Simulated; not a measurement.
# Al2Si2Co2, PBEsol: a self-consistent calculation at fixed positions

Program: an electronic-structure code (development build), plane waves with its own PAW datasets. The cell is a known structure type with other elements put in, at an estimated volume. It was generated, and needn't be a real material.

## Input

Lengths are in Å, energies in eV and positions fractional. Keys for the starting density, mixing and convergence are left out.

```yaml
crystal:
  lattice:
    - [3.832938, 0.0, 0.0]
    - [0.0, 3.832938, 0.0]
    - [0.0, 0.0, 6.839964]
  atoms:
    - { symbol: Al, position: [0.75, 0.25, 0.0] }
    - { symbol: Al, position: [0.25, 0.75, 0.0] }
    - { symbol: Si, position: [0.25, 0.25, 0.223] }
    - { symbol: Si, position: [0.75, 0.75, 0.777] }
    - { symbol: Co, position: [0.25, 0.25, 0.622] }
    - { symbol: Co, position: [0.75, 0.75, 0.378] }
kpoints:
  mp_grid: { grid: [5, 5, 3], shift: [0.0, 0.0, 0.5] }
magnetization:
  spin_polarized: false
scf:
  occupations: { method: fermi_dirac, width: 0.0387 }
  lower_state_search: "off"
hamiltonian:
  pseudopotentials: { kind: paw }
  xc: pbesol
basis:
  ecutwfc: 420
```

## Result

- Free energy: -12473.4222 eV per cell, -2078.9037 eV per atom (its zero depends on the PAW datasets)
- Energy extrapolated to zero smearing: -12473.3924 eV per cell
- Valence electrons: 48
- k-points at the start of the run: 12
- Spin: not polarised

Electrons near each atom are the smooth valence density's integral over a sphere (radii in Å: Al 1.40, Si 1.40, Co 1.39). The spheres may overlap, only waves up to 11 Å⁻¹ are summed, and the values aren't ionic charges.

| Atom | Electrons |
|---|---|
| Al 1 | 2.49 |
| Al 2 | 2.49 |
| Si 3 | 3.41 |
| Si 4 | 3.41 |
| Co 5 | 16.06 |
| Co 6 | 16.06 |

Long-wave Fourier components of the smooth valence density, as its integral over the cell times exp(-iG·r), in electrons:

| h k l | d, Å | Re | Im |
|---|---|---|---|
| 0 0 1 | 6.840 | -17.5 | 0.00 |
| 0 0 2 | 3.420 | -0.04 | 0.00 |
| 0 1 1 | 3.344 | 15.6 | 0.00 |
| 0 1 -1 | 3.344 | -15.6 | 0.00 |
| 1 0 1 | 3.344 | 15.6 | 0.00 |
| 1 0 -1 | 3.344 | -15.6 | 0.00 |
| 1 1 0 | 2.710 | -24.7 | 0.00 |
| 1 -1 0 | 2.710 | 24.7 | 0.00 |
| 0 1 2 | 2.552 | -23.4 | 0.00 |
| 0 1 -2 | 2.552 | 23.4 | 0.00 |
| 1 0 2 | 2.552 | -23.4 | 0.00 |
| 1 0 -2 | 2.552 | 23.4 | 0.00 |
| 1 1 1 | 2.520 | 16.3 | 0.00 |
| 1 1 -1 | 2.520 | 16.3 | 0.00 |

This state isn't known to be the ground state.
